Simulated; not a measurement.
# Au6In2, PBE: a self-consistent calculation at fixed positions

Program: an electronic-structure code (development build), plane waves with its own PAW datasets. The cell is disordered. It was generated, and needn't be a real material.

## Input

Lengths are in Å, energies in eV and positions fractional. Keys for the starting density, mixing and convergence are left out.

```yaml
crystal:
  lattice:
    - [6.923607, -0.14135, 0.922714]
    - [0.986091, 5.080614, 0.314527]
    - [0.916435, 0.60864, 5.525974]
  atoms:
    - { symbol: Au, position: [0.687369, 0.930345, 0.090318] }
    - { symbol: Au, position: [0.742784, 0.746992, 0.588431] }
    - { symbol: Au, position: [0.105818, 0.680591, 0.795688] }
    - { symbol: Au, position: [0.1617, 0.636872, 0.282708] }
    - { symbol: Au, position: [0.983818, 0.194813, 0.185103] }
    - { symbol: Au, position: [0.972611, 0.236443, 0.68051] }
    - { symbol: In, position: [0.366921, 0.051584, 0.828916] }
    - { symbol: In, position: [0.560017, 0.41514, 0.354663] }
kpoints:
  mp_grid: { grid: [3, 4, 4], shift: [0.0, 0.0, 0.5] }
magnetization:
  spin_polarized: false
scf:
  occupations: { method: fermi_dirac }
  lower_state_search: "off"
hamiltonian:
  pseudopotentials: { kind: paw }
  xc: pbe
basis:
  ecutwfc: 420
```

## Result

- Free energy: -90091.3681 eV per cell, -11261.4210 eV per atom (its zero depends on the PAW datasets)
- Energy extrapolated to zero smearing: -90091.3161 eV per cell
- Valence electrons: 140
- k-points at the start of the run: 24
- Spin: not polarised

Electrons near each atom are the smooth valence density's integral over a sphere (radii in Å: Au 1.40, In 1.40). The spheres may overlap, only waves up to 11 Å⁻¹ are summed, and the values aren't ionic charges.

| Atom | Electrons |
|---|---|
| Au 1 | 17.73 |
| Au 2 | 17.71 |
| Au 3 | 17.73 |
| Au 4 | 17.73 |
| Au 5 | 17.76 |
| Au 6 | 17.76 |
| In 7 | 11.33 |
| In 8 | 11.31 |

Long-wave Fourier components of the smooth valence density, as its integral over the cell times exp(-iG·r), in electrons:

| h k l | d, Å | Re | Im |
|---|---|---|---|
| 1 0 0 | 6.634 | 30.8 | 8.18 |
| 0 0 1 | 5.330 | -0.70 | 0.25 |
| 0 1 0 | 5.042 | 4.65 | 9.69 |
| 1 0 1 | 4.820 | 3.93 | 0.26 |
| 1 1 0 | 4.287 | -6.61 | 6.67 |
| 0 1 1 | 3.982 | 15.1 | 3.43 |
| 1 1 1 | 3.976 | 6.24 | -11.8 |
| 1 -1 0 | 3.788 | -7.54 | 22.2 |
| 1 0 -1 | 3.706 | -4.13 | -13.3 |
| 0 1 -1 | 3.410 | 25.7 | -9.23 |
| 2 0 0 | 3.317 | 5.23 | -24.5 |
| 2 0 1 | 3.222 | -15.1 | -0.70 |
| 1 -1 1 | 3.139 | 1.46 | 5.27 |
| 1 -1 -1 | 3.039 | -27.3 | 10.3 |

This state isn't known to be the ground state.
